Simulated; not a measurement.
# H8Mg2N4Zn, PBE: a self-consistent calculation at fixed positions

Program: an electronic-structure code (development build), plane waves with its own PAW datasets. The cell is a known structure type with other elements put in, then strained and with its atoms displaced. It was generated, and needn't be a real material.

## Input

Lengths are in Å, energies in eV and positions fractional. Keys for the starting density, mixing and convergence are left out.

```yaml
crystal:
  lattice:
    - [4.311998, 3.795299, 0.002796]
    - [4.385378, -3.878592, 0.009021]
    - [1.064556, -0.007118, -3.853954]
  atoms:
    - { symbol: H, position: [0.330476, 0.004426, 0.439813] }
    - { symbol: H, position: [0.001544, 0.686838, 0.552204] }
    - { symbol: H, position: [0.675845, 0.007953, 0.54613] }
    - { symbol: H, position: [0.993257, 0.323701, 0.452922] }
    - { symbol: Mg, position: [0.278983, 0.282241, 0.024854] }
    - { symbol: Mg, position: [0.708697, 0.722234, 0.009498] }
    - { symbol: "N", position: [0.23248, 0.856463, 0.612617] }
    - { symbol: "N", position: [0.14016, 0.755502, 0.383684] }
    - { symbol: "N", position: [0.771723, 0.142081, 0.379047] }
    - { symbol: "N", position: [0.849726, 0.240355, 0.625482] }
    - { symbol: H, position: [0.379974, 0.748854, 0.669611] }
    - { symbol: H, position: [0.261837, 0.621268, 0.343321] }
    - { symbol: H, position: [0.615917, 0.264479, 0.311248] }
    - { symbol: H, position: [0.738844, 0.385168, 0.676521] }
    - { symbol: Zn, position: [0.991106, 0.992006, 0.008309] }
kpoints:
  mp_grid: { grid: [3, 3, 5], shift: [0.0, 0.5, 0.5] }
magnetization:
  spin_polarized: false
scf:
  occupations: { method: fermi_dirac }
  lower_state_search: "off"
hamiltonian:
  pseudopotentials: { kind: paw }
  xc: pbe
basis:
  ecutwfc: 420
```

## Result

- Free energy: -8823.6999 eV per cell, -588.2467 eV per atom (its zero depends on the PAW datasets)
- Energy extrapolated to zero smearing: -8823.6503 eV per cell
- Valence electrons: 60
- k-points at the start of the run: 23
- Spin: not polarised

Electrons near each atom are the smooth valence density's integral over a sphere (radii in Å: H 0.66, Mg 1.40, N 1.02, Zn 1.40). The spheres may overlap, only waves up to 11 Å⁻¹ are summed, and the values aren't ionic charges.

| Atom | Electrons |
|---|---|
| H 1 | 0.82 |
| H 2 | 1.02 |
| H 3 | 0.92 |
| H 4 | 0.92 |
| Mg 5 | 8.99 |
| Mg 6 | 9.01 |
| N 7 | 5.52 |
| N 8 | 5.66 |
| N 9 | 5.50 |
| N 10 | 5.56 |
| H 11 | 0.96 |
| H 12 | 1.01 |
| H 13 | 0.82 |
| H 14 | 0.96 |
| Zn 15 | 11.84 |

Long-wave Fourier components of the smooth valence density, as its integral over the cell times exp(-iG·r), in electrons:

| h k l | d, Å | Re | Im |
|---|---|---|---|
| 0 1 0 | 5.715 | 13.0 | 0.59 |
| 1 0 0 | 5.608 | 12.8 | 0.63 |
| 1 1 0 | 4.193 | 9.29 | 0.92 |
| 0 0 1 | 3.855 | 9.85 | -2.21 |
| 1 -1 0 | 3.836 | 10.9 | 0.73 |
| 0 1 1 | 3.500 | 2.25 | 0.00 |
| 1 0 1 | 3.480 | 1.22 | 0.55 |
| 1 1 1 | 3.308 | -6.55 | 1.54 |
| 0 1 -1 | 2.959 | 2.70 | 0.42 |
| 1 0 -1 | 2.942 | 2.23 | 0.80 |
| 0 2 0 | 2.857 | -13.2 | 1.07 |
| 2 0 0 | 2.804 | -12.6 | 0.08 |
| 1 -1 1 | 2.722 | 29.7 | -1.13 |
| 1 -1 -1 | 2.717 | 29.3 | 2.87 |

This state isn't known to be the ground state.
